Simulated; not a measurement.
# Ga4Au8Sr2, PBE: a self-consistent calculation at fixed positions

Program: an electronic-structure code (development build), plane waves with its own PAW datasets. The cell is a known structure type with other elements put in, at an estimated volume. It was generated, and needn't be a real material.

## Input

Lengths are in Å, energies in eV and positions fractional. Keys for the starting density, mixing and convergence are left out.

```yaml
crystal:
  lattice:
    - [3.004717, 5.180685, 0.0]
    - [3.004717, -5.180685, 0.0]
    - [0.0, 0.0, -10.372962]
  atoms:
    - { symbol: Ga, position: [0.2411, 0.7565, 0.0] }
    - { symbol: Ga, position: [0.7589, 0.2435, 0.0] }
    - { symbol: Ga, position: [0.7565, 0.2411, 0.5] }
    - { symbol: Ga, position: [0.2435, 0.7589, 0.5] }
    - { symbol: Au, position: [0.5, 0.0, 0.6739] }
    - { symbol: Au, position: [0.0, 0.5, 0.8261] }
    - { symbol: Au, position: [0.5, 0.0, 0.3261] }
    - { symbol: Au, position: [0.0, 0.5, 0.1739] }
    - { symbol: Au, position: [0.6637, 0.8171, 0.0] }
    - { symbol: Au, position: [0.3363, 0.1829, 0.0] }
    - { symbol: Au, position: [0.8171, 0.6637, 0.5] }
    - { symbol: Au, position: [0.1829, 0.3363, 0.5] }
    - { symbol: Sr, position: [0.5, 0.5, 0.75] }
    - { symbol: Sr, position: [0.5, 0.5, 0.25] }
kpoints:
  mp_grid: { grid: [4, 4, 2], shift: [0.5, 0.5, 0.0] }
magnetization:
  spin_polarized: false
scf:
  occupations: { method: fermi_dirac }
  lower_state_search: "off"
hamiltonian:
  pseudopotentials: { kind: paw }
  xc: pbe
basis:
  ecutwfc: 420
```

## Result

- Free energy: -127415.1026 eV per cell, -9101.0788 eV per atom (its zero depends on the PAW datasets)
- Energy extrapolated to zero smearing: -127415.0230 eV per cell
- Valence electrons: 224
- k-points at the start of the run: 12
- Spin: not polarised

Electrons near each atom are the smooth valence density's integral over a sphere (radii in Å: Ga 1.40, Au 1.40, Sr 1.40). The spheres may overlap, only waves up to 11 Å⁻¹ are summed, and the values aren't ionic charges.

| Atom | Electrons |
|---|---|
| Ga 1 | 12.68 |
| Ga 2 | 12.68 |
| Ga 3 | 12.68 |
| Ga 4 | 12.68 |
| Au 5 | 17.97 |
| Au 6 | 17.97 |
| Au 7 | 17.97 |
| Au 8 | 17.97 |
| Au 9 | 17.97 |
| Au 10 | 17.97 |
| Au 11 | 17.97 |
| Au 12 | 17.97 |
| Sr 13 | 8.14 |
| Sr 14 | 8.14 |

Long-wave Fourier components of the smooth valence density, as its integral over the cell times exp(-iG·r), in electrons:

| h k l | d, Å | Re | Im |
|---|---|---|---|
| 0 1 0 | 5.198 | -15.8 | 0.00 |
| 1 0 0 | 5.198 | -15.8 | 0.00 |
| 0 0 2 | 5.186 | 57.6 | 0.00 |
| 1 -1 0 | 5.181 | -57.7 | 0.00 |
| 0 1 1 | 4.647 | -0.18 | 0.00 |
| 0 1 -1 | 4.647 | -0.18 | 0.00 |
| 1 0 1 | 4.647 | 0.18 | 0.00 |
| 1 0 -1 | 4.647 | 0.18 | 0.00 |
| 0 1 2 | 3.672 | 10.3 | 0.00 |
| 0 1 -2 | 3.672 | 10.3 | 0.00 |
| 1 0 2 | 3.672 | 10.3 | 0.00 |
| 1 0 -2 | 3.672 | 10.3 | 0.00 |
| 1 -1 2 | 3.665 | 11.2 | 0.00 |
| 1 -1 -2 | 3.665 | 11.2 | 0.00 |

This state isn't known to be the ground state.
